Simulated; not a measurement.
# SiF6N2, PBE: a self-consistent calculation at fixed positions

Program: an electronic-structure code (development build), plane waves with its own PAW datasets. The cell is strained, with displaced atoms. It was generated, and needn't be a real material.

## Input

Lengths are in Å, energies in eV and positions fractional. Keys for the starting density, mixing and convergence are left out.

```yaml
crystal:
  lattice:
    - [5.544932, -0.107756, -0.032013]
    - [-2.865786, 5.047823, -0.029666]
    - [-0.02651, -0.043673, 4.527266]
  atoms:
    - { symbol: Si, position: [0.992395, 0.997901, 0.000703] }
    - { symbol: F, position: [0.139643, 0.862551, 0.19993] }
    - { symbol: F, position: [0.137505, 0.280592, 0.197575] }
    - { symbol: F, position: [0.727568, 0.868397, 0.208052] }
    - { symbol: F, position: [0.861775, 0.129462, 0.803375] }
    - { symbol: F, position: [0.279258, 0.132449, 0.799169] }
    - { symbol: F, position: [0.861561, 0.721848, 0.789921] }
    - { symbol: "N", position: [0.335199, 0.664304, 0.245439] }
    - { symbol: "N", position: [0.66384, 0.323027, 0.748046] }
kpoints:
  mp_grid: { grid: [4, 4, 4], shift: [0.5, 0.5, 0.0] }
magnetization:
  spin_polarized: false
scf:
  occupations: { method: cold, width: 0.0479 }
  lower_state_search: "off"
hamiltonian:
  pseudopotentials: { kind: paw }
  xc: pbe
basis:
  ecutwfc: 420
```

## Result

- Free energy: -6240.4116 eV per cell, -693.3791 eV per atom (its zero depends on the PAW datasets)
- Energy extrapolated to zero smearing: -6240.4123 eV per cell
- Valence electrons: 56
- k-points at the start of the run: 32
- Spin: not polarised

Electrons near each atom are the smooth valence density's integral over a sphere (radii in Å: Si 1.40, F 0.96, N 1.02). The spheres may overlap, only waves up to 11 Å⁻¹ are summed, and the values aren't ionic charges.

| Atom | Electrons |
|---|---|
| Si 1 | 9.63 |
| F 2 | 6.76 |
| F 3 | 6.76 |
| F 4 | 6.80 |
| F 5 | 6.82 |
| F 6 | 6.75 |
| F 7 | 6.75 |
| N 8 | 3.99 |
| N 9 | 3.99 |

Long-wave Fourier components of the smooth valence density, as its integral over the cell times exp(-iG·r), in electrons:

| h k l | d, Å | Re | Im |
|---|---|---|---|
| 0 1 0 | 4.990 | 13.1 | 0.11 |
| 1 -1 0 | 4.926 | 12.1 | 0.20 |
| 1 0 0 | 4.768 | 12.3 | 0.12 |
| 0 0 1 | 4.526 | 13.1 | 0.02 |
| 0 1 -1 | 3.385 | -5.91 | -0.87 |
| 1 -1 -1 | 3.335 | -7.23 | 0.33 |
| 1 -1 1 | 3.331 | 16.4 | 0.49 |
| 0 1 1 | 3.321 | 16.0 | -0.12 |
| 1 0 -1 | 3.315 | 16.3 | -0.36 |
| 1 0 1 | 3.251 | -6.25 | -0.67 |
| 1 -2 0 | 2.902 | -0.72 | -0.30 |
| 1 1 0 | 2.805 | -0.68 | 0.78 |
| 2 -1 0 | 2.771 | -0.90 | 0.68 |
| 0 2 0 | 2.495 | -13.4 | -0.13 |

This state isn't known to be the ground state.
